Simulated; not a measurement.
# Hf4Pt4, PBE: a self-consistent calculation at fixed positions

Program: an electronic-structure code (development build), plane waves with its own PAW datasets. The cell is strained, with displaced atoms. It was generated, and needn't be a real material.

## Input

Lengths are in Å, energies in eV and positions fractional. Keys for the starting density, mixing and convergence are left out.

```yaml
crystal:
  lattice:
    - [6.425263, 3.273763, -0.05373]
    - [0.014195, 6.519137, 0.07329]
    - [-0.045188, 0.036645, 3.196483]
  atoms:
    - { symbol: Hf, position: [0.976907, 0.021456, 0.950293] }
    - { symbol: Hf, position: [0.039209, 0.482153, 0.94443] }
    - { symbol: Hf, position: [0.539252, 0.211513, 0.965255] }
    - { symbol: Hf, position: [0.530204, 0.712192, 0.0837] }
    - { symbol: Pt, position: [0.242528, 0.117349, 0.45575] }
    - { symbol: Pt, position: [0.242739, 0.644632, 0.540207] }
    - { symbol: Pt, position: [0.763101, 0.37018, 0.476093] }
    - { symbol: Pt, position: [0.758471, 0.847138, 0.465293] }
kpoints:
  mp_grid: { grid: [3, 3, 6], shift: [0.5, 0.0, 0.5] }
magnetization:
  spin_polarized: false
scf:
  occupations: { method: fermi_dirac }
  lower_state_search: "off"
hamiltonian:
  pseudopotentials: { kind: paw }
  xc: pbe
basis:
  ecutwfc: 420
```

## Result

- Free energy: -112982.7025 eV per cell, -14122.8378 eV per atom (its zero depends on the PAW datasets)
- Energy extrapolated to zero smearing: -112982.5979 eV per cell
- Valence electrons: 176
- k-points at the start of the run: 27
- Spin: not polarised

Electrons near each atom are the smooth valence density's integral over a sphere (radii in Å: Hf 1.40, Pt 1.40). The spheres may overlap, only waves up to 11 Å⁻¹ are summed, and the values aren't ionic charges.

| Atom | Electrons |
|---|---|
| Hf 1 | 24.36 |
| Hf 2 | 24.29 |
| Hf 3 | 24.20 |
| Hf 4 | 24.37 |
| Pt 5 | 17.23 |
| Pt 6 | 17.25 |
| Pt 7 | 17.50 |
| Pt 8 | 17.39 |

Long-wave Fourier components of the smooth valence density, as its integral over the cell times exp(-iG·r), in electrons:

| h k l | d, Å | Re | Im |
|---|---|---|---|
| 1 0 0 | 6.416 | 3.82 | 7.76 |
| 1 1 0 | 5.823 | 1.50 | -0.51 |
| 0 1 0 | 5.800 | 0.26 | -2.41 |
| 2 1 0 | 3.584 | -0.65 | 7.13 |
| 1 -1 0 | 3.568 | -1.10 | 9.86 |
| 1 2 0 | 3.259 | 26.0 | 4.29 |
| 2 0 0 | 3.208 | 20.3 | -17.9 |
| 0 0 1 | 3.195 | 22.8 | 2.10 |
| 2 2 0 | 2.911 | 0.61 | -5.55 |
| 0 2 0 | 2.900 | -3.01 | -16.8 |
| 1 0 -1 | 2.893 | -6.33 | -10.4 |
| 0 1 1 | 2.838 | 10.5 | -9.40 |
| 1 0 1 | 2.828 | 3.61 | 20.0 |
| 1 1 1 | 2.810 | -15.4 | 10.2 |

This state isn't known to be the ground state.
